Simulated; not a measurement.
# Ba4Sb4Cd2, a composed functional: a self-consistent calculation at fixed positions

Program: an electronic-structure code (development build), plane waves with its own PAW datasets. The cell is a known structure type with other elements put in, then strained and with its atoms displaced. It was generated, and needn't be a real material.

## Input

Lengths are in Å, energies in eV and positions fractional. Keys for the starting density, mixing and convergence are left out.

```yaml
crystal:
  lattice:
    - [0.049686, -0.04423, 7.138343]
    - [7.258396, -3.446329, 3.642472]
    - [7.481229, 3.981864, -3.541576]
  atoms:
    - { symbol: Ba, position: [0.321975, 0.061396, 0.685161] }
    - { symbol: Ba, position: [0.698987, 0.974108, 0.350006] }
    - { symbol: Ba, position: [0.23942, 0.624787, 0.100753] }
    - { symbol: Ba, position: [0.785077, 0.356809, 0.932476] }
    - { symbol: Sb, position: [0.304924, 0.805077, 0.411744] }
    - { symbol: Sb, position: [0.749188, 0.152202, 0.610767] }
    - { symbol: Sb, position: [0.242411, 0.422834, 0.811627] }
    - { symbol: Sb, position: [0.769307, 0.567663, 0.189022] }
    - { symbol: Cd, position: [0.286644, 0.532983, 0.472826] }
    - { symbol: Cd, position: [0.760684, 0.459086, 0.516942] }
kpoints:
  mp_grid: { grid: [4, 3, 3], shift: [0.5, 0.5, 0.0] }
magnetization:
  spin_polarized: false
scf:
  occupations: { method: fermi_dirac }
  lower_state_search: "off"
hamiltonian:
  pseudopotentials: { kind: paw }
  xc: { exchange: r2scan, correlation: pbe }
basis:
  ecutwfc: 500
```

## Result

- Free energy: -66394.4868 eV per cell, -6639.4487 eV per atom (its zero depends on the PAW datasets)
- Energy extrapolated to zero smearing: -66394.4849 eV per cell
- Valence electrons: 140
- k-points at the start of the run: 18
- Spin: not polarised

Electrons near each atom are the smooth valence density's integral over a sphere (radii in Å: Ba 1.40, Sb 1.40, Cd 1.40). The spheres may overlap, only waves up to 11 Å⁻¹ are summed, and the values aren't ionic charges.

| Atom | Electrons |
|---|---|
| Ba 1 | 7.33 |
| Ba 2 | 7.33 |
| Ba 3 | 7.37 |
| Ba 4 | 7.35 |
| Sb 5 | 13.37 |
| Sb 6 | 13.29 |
| Sb 7 | 13.13 |
| Sb 8 | 13.15 |
| Cd 9 | 18.97 |
| Cd 10 | 18.87 |

Long-wave Fourier components of the smooth valence density, as its integral over the cell times exp(-iG·r), in electrons:

| h k l | d, Å | Re | Im |
|---|---|---|---|
| 0 1 1 | 7.354 | 35.8 | 3.41 |
| 0 0 1 | 6.790 | -42.1 | -0.17 |
| 1 1 0 | 6.458 | 19.1 | -0.61 |
| 0 1 0 | 6.403 | -42.5 | -2.13 |
| 1 0 -1 | 6.385 | 2.98 | -2.64 |
| 1 1 -1 | 5.161 | -9.64 | 2.54 |
| 1 0 0 | 5.093 | -7.87 | 1.21 |
| 1 1 1 | 4.312 | -30.2 | -1.27 |
| 1 0 -2 | 4.308 | -30.1 | 6.72 |
| 0 1 2 | 4.227 | -29.9 | -0.21 |
| 1 2 0 | 4.146 | 3.74 | 6.15 |
| 1 -1 -1 | 4.073 | 24.2 | -7.41 |
| 1 2 1 | 4.069 | 19.4 | -3.88 |
| 1 -1 -2 | 4.014 | -0.34 | 2.40 |

This state isn't known to be the ground state.
